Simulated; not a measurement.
# H4As2, PBE: a self-consistent calculation at fixed positions

Program: an electronic-structure code (development build), plane waves with its own PAW datasets. The cell is a known structure type with other elements put in, then strained and with its atoms displaced. It was generated, and needn't be a real material.

## Input

Lengths are in Å, energies in eV and positions fractional. Keys for the starting density, mixing and convergence are left out.

```yaml
crystal:
  lattice:
    - [-0.029941, 3.587905, -0.00815]
    - [3.497162, -0.029941, -0.010332]
    - [1.751093, 1.792772, -6.18539]
  atoms:
    - { symbol: H, position: [0.503703, 0.068345, 0.01246] }
    - { symbol: H, position: [0.973539, 0.435495, 0.03823] }
    - { symbol: H, position: [0.300317, 0.356071, 0.33941] }
    - { symbol: H, position: [0.634079, 0.648401, 0.690565] }
    - { symbol: As, position: [0.091813, 0.048159, 0.739186] }
    - { symbol: As, position: [0.875252, 0.885975, 0.289359] }
kpoints:
  mp_grid: { grid: [5, 5, 3], shift: [0.5, 0.5, 0.5] }
magnetization:
  spin_polarized: false
scf:
  occupations: { method: fermi_dirac }
  lower_state_search: "off"
hamiltonian:
  pseudopotentials: { kind: paw }
  xc: pbe
basis:
  ecutwfc: 420
```

## Result

- Free energy: -9769.0841 eV per cell, -1628.1807 eV per atom (its zero depends on the PAW datasets)
- Energy extrapolated to zero smearing: -9769.0383 eV per cell
- Valence electrons: 34
- k-points at the start of the run: 38
- Spin: not polarised

Electrons near each atom are the smooth valence density's integral over a sphere (radii in Å: H 0.66, As 1.40). The spheres may overlap, only waves up to 11 Å⁻¹ are summed, and the values aren't ionic charges.

| Atom | Electrons |
|---|---|
| H 1 | 0.48 |
| H 2 | 0.50 |
| H 3 | 0.49 |
| H 4 | 0.49 |
| As 5 | 13.43 |
| As 6 | 13.44 |

Long-wave Fourier components of the smooth valence density, as its integral over the cell times exp(-iG·r), in electrons:

| h k l | d, Å | Re | Im |
|---|---|---|---|
| 0 0 1 | 6.176 | -3.17 | 0.17 |
| 1 0 1 | 3.449 | 9.94 | 0.09 |
| 1 0 0 | 3.441 | 15.9 | 1.70 |
| 0 1 1 | 3.370 | 6.57 | 0.49 |
| 0 1 0 | 3.359 | 17.3 | 3.28 |
| 0 0 2 | 3.088 | -18.4 | 3.15 |
| 1 0 2 | 2.711 | -16.1 | 1.24 |
| 1 0 -1 | 2.699 | -12.4 | -2.08 |
| 0 1 2 | 2.673 | -17.0 | -0.97 |
| 0 1 -1 | 2.658 | -9.60 | -3.72 |
| 1 -1 0 | 2.526 | 17.2 | -1.58 |
| 1 1 1 | 2.483 | 14.6 | 3.40 |
| 1 -1 -1 | 2.338 | -6.71 | -0.31 |
| 1 -1 1 | 2.337 | -0.98 | 0.00 |

This state isn't known to be the ground state.
